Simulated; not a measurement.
# N2Ce, a composed functional: a self-consistent calculation at fixed positions

Program: an electronic-structure code (development build), plane waves with its own PAW datasets. The cell is a crystal's, with a point defect. It was generated, and needn't be a real material.

## Input

Lengths are in Å, energies in eV and positions fractional. Keys for the starting density, mixing and convergence are left out.

```yaml
crystal:
  lattice:
    - [1.750978, 3.125789, 0.157847]
    - [-1.764392, 3.133534, 0.143942]
    - [-1.73694, 1.335065, 6.002779]
  atoms:
    - { symbol: "N", position: [0.135878, 0.627018, 0.766368] }
    - { symbol: "N", position: [0.735389, 0.577137, 0.288668] }
    - { symbol: Ce, position: [0.439867, 0.039567, 0.498562] }
kpoints:
  mp_grid: { grid: [6, 6, 3], shift: [0.5, 0.0, 0.5] }
magnetization:
  spin_polarized: false
scf:
  occupations: { method: fermi_dirac }
  lower_state_search: standard
hamiltonian:
  pseudopotentials: { kind: paw }
  xc: { exchange: r2scan, correlation: pbesol }
basis:
  ecutwfc: 500
```

## Result

- Free energy: -7369.3427 eV per cell, -2456.4476 eV per atom (its zero depends on the PAW datasets)
- Energy extrapolated to zero smearing: -7369.2298 eV per cell
- Valence electrons: 22
- k-points at the start of the run: 54
- Spin: not polarised

Electrons near each atom are the smooth valence density's integral over a sphere (radii in Å: N 1.02, Ce 1.40). The spheres may overlap, only waves up to 11 Å⁻¹ are summed, and the values aren't ionic charges.

| Atom | Electrons |
|---|---|
| N 1 | 4.41 |
| N 2 | 4.61 |
| Ce 3 | 9.37 |

Long-wave Fourier components of the smooth valence density, as its integral over the cell times exp(-iG·r), in electrons:

| h k l | d, Å | Re | Im |
|---|---|---|---|
| 0 0 1 | 5.939 | -9.51 | 0.00 |
| 0 1 1 | 3.045 | -4.80 | 1.54 |
| 1 0 0 | 3.040 | -2.31 | -0.77 |
| 1 1 1 | 3.036 | -1.54 | 3.34 |
| 1 1 0 | 3.023 | -5.50 | -0.47 |
| 0 0 2 | 2.969 | -1.68 | 2.34 |
| 0 1 0 | 2.866 | -1.08 | 2.82 |
| 1 0 -1 | 2.844 | -1.43 | -1.92 |
| 1 0 1 | 2.586 | 8.38 | 2.48 |
| 0 1 2 | 2.576 | 6.47 | -5.66 |
| 1 1 2 | 2.467 | -1.49 | -1.37 |
| 1 1 -1 | 2.446 | 8.39 | -0.04 |
| 0 1 -1 | 2.280 | -1.24 | -0.02 |
| 1 0 -2 | 2.260 | -2.65 | -1.30 |

This state isn't known to be the ground state.
